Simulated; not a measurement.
# W2Sr4O12Co2, PBE +U: a self-consistent calculation at fixed positions

Program: an electronic-structure code (development build), plane waves with its own PAW datasets. The cell matches entry 1541622 of the Crystallography Open Database, at 0.999 times its volume per atom.

## Input

Lengths are in Å, energies in eV and positions fractional. Keys for the starting density, mixing and convergence are left out.

```yaml
crystal:
  lattice:
    - [3.95035114, 3.95035114, 7.90070229]
    - [-3.95035114, 3.95035114, 0.0]
    - [3.95035114, 3.95035114, 0.0]
  atoms:
    - { symbol: W, position: [0.0, 0.0, 0.0], spin: 1.0 }
    - { symbol: W, position: [0.5, 0.5, 0.0], spin: 1.0 }
    - { symbol: Sr, position: [0.25, 0.0, 0.25], spin: 0.0 }
    - { symbol: Sr, position: [0.75, 0.5, 0.25], spin: 0.0 }
    - { symbol: Sr, position: [0.25, 0.5, 0.75], spin: 0.0 }
    - { symbol: Sr, position: [0.75, 0.0, 0.75], spin: 0.0 }
    - { symbol: O, position: [0.0, 0.75, 0.25], spin: 0.0 }
    - { symbol: O, position: [0.5, 0.25, 0.25], spin: 0.0 }
    - { symbol: O, position: [0.0, 0.25, 0.25], spin: 0.0 }
    - { symbol: O, position: [0.5, 0.75, 0.25], spin: 0.0 }
    - { symbol: O, position: [0.0, 0.25, 0.75], spin: 0.0 }
    - { symbol: O, position: [0.5, 0.75, 0.75], spin: 0.0 }
    - { symbol: O, position: [0.0, 0.75, 0.75], spin: 0.0 }
    - { symbol: O, position: [0.5, 0.25, 0.75], spin: 0.0 }
    - { symbol: O, position: [0.25, 0.0, 0.75], spin: 0.0 }
    - { symbol: O, position: [0.75, 0.5, 0.75], spin: 0.0 }
    - { symbol: O, position: [0.25, 0.5, 0.25], spin: 0.0 }
    - { symbol: O, position: [0.75, 0.0, 0.25], spin: 0.0 }
    - { symbol: Co, position: [0.0, 0.5, 0.5], spin: 3.0 }
    - { symbol: Co, position: [0.5, 0.0, 0.5], spin: 3.0 }
kpoints:
  mp_grid: { grid: [3, 3, 4], shift: [0.5, 0.0, 0.5] }
magnetization:
  spin_polarized: true
scf:
  occupations: { method: fermi_dirac, width: 0.1075 }
hamiltonian:
  pseudopotentials: { kind: paw }
  xc: pbe
  hubbard:
    projectors: all-electron-ortho-atomic
    sites:
      - { species: Co, l: d, u: 7.3, j: 0.7 }
      - { species: W, l: d, u: 4.32, j: 0.8 }
basis:
  ecutwfc: 420
```

## Result

- Free energy: -52012.5618 eV per cell, -2600.6281 eV per atom (its zero depends on the PAW datasets)
- Energy extrapolated to zero smearing: -52012.5618 eV per cell
- Valence electrons: 174
- k-points at the start of the run: 18 (the crystal's symmetry wasn't imposed)
- Spin: collinear
- Total spin moment of the cell: about 6.0 μB

Electrons near each atom are the smooth valence density's integral over a sphere (radii in Å: W 1.40, Sr 1.40, O 0.95, Co 1.39). The spheres may overlap, only waves up to 11 Å⁻¹ are summed, and the values aren't ionic charges. The spin moments are the program's own, from other spheres that don't overlap.

| Atom | Electrons | Spin moment, μB |
|---|---|---|
| W 1 | 13.04 | 0.03 |
| W 2 | 13.04 | 0.03 |
| Sr 3 | 8.02 | 0.00 |
| Sr 4 | 8.02 | 0.00 |
| Sr 5 | 8.02 | 0.00 |
| Sr 6 | 8.02 | 0.00 |
| O 7 | 5.75 | 0.03 |
| O 8 | 5.75 | 0.03 |
| O 9 | 5.75 | 0.03 |
| O 10 | 5.75 | 0.03 |
| O 11 | 5.75 | 0.03 |
| O 12 | 5.75 | 0.03 |
| O 13 | 5.75 | 0.03 |
| O 14 | 5.75 | 0.03 |
| O 15 | 5.75 | 0.03 |
| O 16 | 5.75 | 0.03 |
| O 17 | 5.75 | 0.03 |
| O 18 | 5.75 | 0.03 |
| Co 19 | 17.15 | 2.57 |
| Co 20 | 17.15 | 2.57 |

Long-wave Fourier components of the smooth valence density, as its integral over the cell times exp(-iG·r), in electrons:

| h k l | d, Å | Re | Im |
|---|---|---|---|
| 1 1 0 | 4.561 | -9.06 | 0.00 |
| 1 -1 0 | 4.561 | -9.06 | 0.00 |
| 2 0 1 | 4.561 | -9.08 | 0.00 |
| 0 0 1 | 4.561 | -9.08 | 0.00 |
| 2 0 0 | 3.950 | 42.3 | 0.00 |
| 1 1 1 | 3.950 | 42.3 | 0.00 |
| 1 -1 1 | 3.950 | 42.3 | 0.00 |
| 2 1 1 | 3.533 | -0.03 | 0.00 |
| 0 1 1 | 3.533 | 0.03 | 0.00 |
| 2 -1 1 | 3.533 | -0.03 | 0.00 |
| 0 1 -1 | 3.533 | 0.03 | 0.00 |
| 3 0 1 | 3.225 | 0.04 | 0.00 |
| 1 0 -1 | 3.225 | -0.04 | 0.00 |
| 1 -1 -1 | 2.793 | 36.7 | 0.00 |

This state isn't known to be the ground state.
